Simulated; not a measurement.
# S4Au2Ni2, r2SCAN with spin-orbit coupling: a self-consistent calculation at fixed positions

Program: an electronic-structure code (development build), plane waves with its own PAW datasets. The cell is a known structure type with other elements put in, at an estimated volume. It was generated, and needn't be a real material.

## Input

Lengths are in Å, energies in eV and positions fractional. Keys for the starting density, mixing and convergence are left out.

```yaml
crystal:
  lattice:
    - [1.604995, 2.779932, 0.0]
    - [-1.604995, 2.779932, 0.0]
    - [0.0, 0.0, 14.988998]
  atoms:
    - { symbol: S, position: [0.0, 0.0, 0.156] }
    - { symbol: S, position: [0.0, 0.0, 0.656] }
    - { symbol: S, position: [0.0, 0.0, 0.344] }
    - { symbol: S, position: [0.0, 0.0, 0.844] }
    - { symbol: Au, position: [0.0, 0.0, 0.5] }
    - { symbol: Au, position: [0.0, 0.0, 0.0] }
    - { symbol: Ni, position: [0.3333, 0.3334, 0.25], spin: 2, spin_axis: [0.0, 0.0, 1.0] }
    - { symbol: Ni, position: [0.6666, 0.6667, 0.75], spin: -2, spin_axis: [0.0, 0.0, 1.0] }
kpoints:
  mp_grid: { grid: [6, 6, 2], shift: [0.0, 0.0, 0.5] }
magnetization:
  noncollinear: true
  spin_orbit: true
scf:
  occupations: { method: cold, width: 0.0159 }
hamiltonian:
  pseudopotentials: { kind: paw_fr }
  xc: r2scan
basis:
  ecutwfc: 500
```

## Result

- Free energy: -41587.2329 eV per cell, -5198.4041 eV per atom (its zero depends on the PAW datasets)
- Energy extrapolated to zero smearing: -41587.2326 eV per cell
- Valence electrons: 98
- k-points at the start of the run: 21
- Spin: spinor wavefunctions
- Total spin moment of the cell: about (0.0, 0.0, 0.0) μB

Electrons near each atom are the smooth valence density's integral over a sphere (radii in Å: S 1.32, Au 1.40, Ni 1.38). The spheres may overlap, only waves up to 11 Å⁻¹ are summed, and the values aren't ionic charges. The spin moments are the program's own, under a smooth weight round each atom that overlaps its neighbours', so an atom can show some of a neighbour's spin and they needn't add up to the total.

| Atom | Electrons | Spin moment (x, y, z), μB |
|---|---|---|
| S 1 | 5.45 | 0.00, 0.00, 0.15 |
| S 2 | 5.45 | 0.00, 0.00, -0.15 |
| S 3 | 5.45 | 0.00, 0.00, 0.15 |
| S 4 | 5.45 | 0.00, 0.00, -0.15 |
| Au 5 | 17.90 | 0.00, 0.00, 0.00 |
| Au 6 | 17.90 | 0.00, 0.00, 0.00 |
| Ni 7 | 17.92 | 0.00, 0.00, 0.98 |
| Ni 8 | 17.92 | 0.00, 0.00, -0.98 |

Long-wave Fourier components of the smooth valence density, as its integral over the cell times exp(-iG·r), in electrons:

| h k l | d, Å | Re | Im |
|---|---|---|---|
| 0 0 2 | 7.495 | -7.16 | 0.00 |
| 0 0 4 | 3.747 | 47.3 | 0.00 |
| 0 1 0 | 2.780 | 17.6 | 0.00 |
| 1 0 0 | 2.780 | 17.6 | 0.00 |
| 1 1 0 | 2.780 | 17.6 | 0.00 |
| 0 1 1 | 2.733 | -22.4 | 0.01 |
| 0 1 -1 | 2.733 | 22.4 | -0.01 |
| 1 0 1 | 2.733 | -22.4 | -0.01 |
| 1 0 -1 | 2.733 | 22.4 | 0.01 |
| 1 1 1 | 2.733 | 22.4 | 0.00 |
| 1 1 -1 | 2.733 | -22.4 | 0.00 |
| 0 1 2 | 2.606 | 29.9 | 0.00 |
| 0 1 -2 | 2.606 | 29.9 | 0.00 |
| 1 0 2 | 2.606 | 29.9 | 0.00 |

This state isn't known to be the ground state.
